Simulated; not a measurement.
# FO6K, r2SCAN: a self-consistent calculation at fixed positions

Program: an electronic-structure code (development build), plane waves with its own PAW datasets. The system is an isolated atom, molecule or cluster in a periodic box.

## Input

Lengths are in Å, energies in eV and positions fractional. Keys for the starting density, mixing and convergence are left out.

```yaml
crystal:
  lattice:
    - [12.8266, 0.0, 0.0]
    - [0.0, 13.116845, 0.0]
    - [0.0, 0.0, 12.324251]
  atoms:
    - { symbol: F, position: [0.708090595, 0.406783599, 0.443935923] }
    - { symbol: O, position: [0.473520569, 0.285450149, 0.50035912] }
    - { symbol: O, position: [0.440584905, 0.587682036, 0.303807936] }
    - { symbol: O, position: [0.568669183, 0.414645344, 0.696192064] }
    - { symbol: O, position: [0.291909405, 0.484319998, 0.50875219] }
    - { symbol: O, position: [0.553893306, 0.714549851, 0.502861504] }
    - { symbol: O, position: [0.375007781, 0.575089162, 0.653280999] }
    - { symbol: K, position: [0.51370381, 0.494237302, 0.490914233] }
kpoints:
  mp_grid: { grid: [1, 1, 1], shift: [0.0, 0.0, 0.0] }
magnetization:
  spin_polarized: false
scf:
  occupations: { method: gaussian, width: 0.0264 }
  lower_state_search: "off"
hamiltonian:
  pseudopotentials: { kind: paw }
  xc: r2scan
basis:
  ecutwfc: 500
```

## Result

- Free energy: -5719.9538 eV per cell, -714.9942 eV per atom (its zero depends on the PAW datasets)
- Energy extrapolated to zero smearing: -5719.9300 eV per cell
- Valence electrons: 52
- k-points at the start of the run: 1
- Spin: not polarised

Electrons near each atom are the smooth valence density's integral over a sphere (radii in Å: F 0.96, O 0.95, K 1.40). The spheres may overlap, only waves up to 11 Å⁻¹ are summed, and the values aren't ionic charges.

| Atom | Electrons |
|---|---|
| F 1 | 6.41 |
| O 2 | 5.04 |
| O 3 | 5.06 |
| O 4 | 5.04 |
| O 5 | 5.03 |
| O 6 | 5.04 |
| O 7 | 5.02 |
| K 8 | 7.82 |

Long-wave Fourier components of the smooth valence density, as its integral over the cell times exp(-iG·r), in electrons:

| h k l | d, Å | Re | Im |
|---|---|---|---|
| 0 1 0 | 13.117 | -38.1 | -2.03 |
| 1 0 0 | 12.827 | -38.1 | -1.05 |
| 0 0 1 | 12.324 | -39.9 | 2.38 |
| 1 1 0 | 9.171 | 30.8 | 2.12 |
| 1 -1 0 | 9.171 | 21.6 | 2.76 |
| 0 1 1 | 8.982 | 30.1 | 0.77 |
| 0 1 -1 | 8.982 | 25.8 | 5.10 |
| 1 0 1 | 8.887 | 29.9 | -2.48 |
| 1 0 -1 | 8.887 | 26.4 | 2.20 |
| 1 1 1 | 7.357 | -24.8 | 0.44 |
| 1 1 -1 | 7.357 | -15.1 | -4.10 |
| 1 -1 1 | 7.357 | -14.3 | 0.89 |
| 1 -1 -1 | 7.357 | -17.5 | -2.60 |
| 0 2 0 | 6.558 | 14.0 | 3.27 |

This state isn't known to be the ground state.
